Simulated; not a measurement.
# Ca2Zr, PBE: a self-consistent calculation at fixed positions

Program: an electronic-structure code (development build), plane waves with its own PAW datasets. The cell is a known structure type with other elements put in, at an estimated volume. It was generated, and needn't be a real material.

## Input

Lengths are in Å, energies in eV and positions fractional. Keys for the starting density, mixing and convergence are left out.

```yaml
crystal:
  lattice:
    - [0.0, 3.573938, 0.0]
    - [3.573938, 0.0, 0.0]
    - [1.786969, 1.786969, -6.607393]
  atoms:
    - { symbol: Ca, position: [0.33, 0.33, 0.34] }
    - { symbol: Ca, position: [0.67, 0.67, 0.66] }
    - { symbol: Zr, position: [0.0, 0.0, 0.0] }
kpoints:
  mp_grid: { grid: [5, 5, 3], shift: [0.0, 0.0, 0.0] }
magnetization:
  spin_polarized: false
scf:
  occupations: { method: fermi_dirac, width: 0.0617 }
  lower_state_search: "off"
hamiltonian:
  pseudopotentials: { kind: paw }
  xc: pbe
basis:
  ecutwfc: 420
```

## Result

- Free energy: -7816.0941 eV per cell, -2605.3647 eV per atom (its zero depends on the PAW datasets)
- Energy extrapolated to zero smearing: -7816.0703 eV per cell
- Valence electrons: 32
- k-points at the start of the run: 24
- Spin: not polarised

Electrons near each atom are the smooth valence density's integral over a sphere (radii in Å: Ca 1.40, Zr 1.40). The spheres may overlap, only waves up to 11 Å⁻¹ are summed, and the values aren't ionic charges.

| Atom | Electrons |
|---|---|
| Ca 1 | 8.57 |
| Ca 2 | 8.57 |
| Zr 3 | 9.87 |

Long-wave Fourier components of the smooth valence density, as its integral over the cell times exp(-iG·r), in electrons:

| h k l | d, Å | Re | Im |
|---|---|---|---|
| 0 0 1 | 6.607 | 1.03 | 0.00 |
| 0 1 0 | 3.450 | 0.78 | 0.00 |
| 0 1 1 | 3.450 | 0.78 | 0.00 |
| 1 0 0 | 3.450 | 0.78 | 0.00 |
| 1 0 1 | 3.450 | 0.78 | 0.00 |
| 0 0 2 | 3.304 | 1.26 | 0.00 |
| 0 1 2 | 2.775 | 15.7 | 0.00 |
| 0 1 -1 | 2.775 | 15.7 | 0.00 |
| 1 0 2 | 2.775 | 15.7 | 0.00 |
| 1 0 -1 | 2.775 | 15.7 | 0.00 |
| 1 1 1 | 2.527 | 14.3 | 0.00 |
| 1 -1 0 | 2.527 | 14.3 | 0.00 |
| 1 1 0 | 2.360 | -0.61 | 0.00 |
| 1 1 2 | 2.360 | -0.61 | 0.00 |

This state isn't known to be the ground state.
